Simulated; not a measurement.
# Sb2Na6, a composed functional: a self-consistent calculation at fixed positions

Program: an electronic-structure code (development build), plane waves with its own PAW datasets. The cell is a known structure type with other elements put in, at an estimated volume, with no exact symmetry. It was generated, and needn't be a real material.

## Input

Lengths are in Å, energies in eV and positions fractional. Keys for the starting density, mixing and convergence are left out.

```yaml
crystal:
  lattice:
    - [5.30925143, 0.06492922, 0.12363393]
    - [-2.59839547, 4.54749572, -0.02601617]
    - [0.21839486, 0.07302544, 9.33872203]
  atoms:
    - { symbol: Sb, position: [0.342009, 0.667086, 0.24822] }
    - { symbol: Sb, position: [0.672391, 0.318074, 0.748131] }
    - { symbol: Na, position: [0.992271, 0.000897, 0.253855] }
    - { symbol: Na, position: [0.004315, 0.001834, 0.748874] }
    - { symbol: Na, position: [0.346513, 0.675765, 0.579012] }
    - { symbol: Na, position: [0.676389, 0.332749, 0.085941] }
    - { symbol: Na, position: [0.349515, 0.67677, 0.910362] }
    - { symbol: Na, position: [0.674313, 0.347536, 0.418511] }
kpoints:
  mp_grid: { grid: [4, 4, 2], shift: [0.5, 0.0, 0.5] }
magnetization:
  spin_polarized: false
scf:
  occupations: { method: fermi_dirac }
  lower_state_search: "off"
hamiltonian:
  pseudopotentials: { kind: paw }
  xc: { exchange: { pbe: 0.18, rpbe: 0.82 }, correlation: pbe }
basis:
  ecutwfc: 420
```

## Result

- Free energy: -21918.3108 eV per cell, -2739.7889 eV per atom (its zero depends on the PAW datasets)
- Energy extrapolated to zero smearing: -21918.3107 eV per cell
- Valence electrons: 84
- k-points at the start of the run: 16
- Spin: not polarised

Electrons near each atom are the smooth valence density's integral over a sphere (radii in Å: Sb 1.40, Na 1.40). The spheres may overlap, only waves up to 11 Å⁻¹ are summed, and the values aren't ionic charges.

| Atom | Electrons |
|---|---|
| Sb 1 | 13.16 |
| Sb 2 | 13.16 |
| Na 3 | 8.31 |
| Na 4 | 8.32 |
| Na 5 | 8.26 |
| Na 6 | 8.25 |
| Na 7 | 8.26 |
| Na 8 | 8.26 |

Long-wave Fourier components of the smooth valence density, as its integral over the cell times exp(-iG·r), in electrons:

| h k l | d, Å | Re | Im |
|---|---|---|---|
| 0 0 1 | 9.330 | -0.69 | 0.05 |
| 0 0 2 | 4.665 | -24.3 | 0.00 |
| 1 0 0 | 4.638 | -12.6 | 1.87 |
| 0 1 0 | 4.579 | -10.6 | 0.14 |
| 1 -1 0 | 4.543 | -12.3 | 1.80 |
| 1 0 1 | 4.235 | -6.29 | -0.08 |
| 1 -1 1 | 4.137 | 5.89 | -1.01 |
| 0 1 1 | 4.135 | 7.50 | 1.37 |
| 0 1 -1 | 4.087 | -6.46 | -1.77 |
| 1 0 -1 | 4.076 | 5.82 | 0.08 |
| 1 -1 -1 | 4.033 | -6.76 | 1.89 |
| 1 0 2 | 3.371 | -10.5 | 0.13 |
| 1 -1 2 | 3.308 | -10.5 | -0.18 |
| 0 1 2 | 3.292 | -12.7 | 0.69 |

This state isn't known to be the ground state.
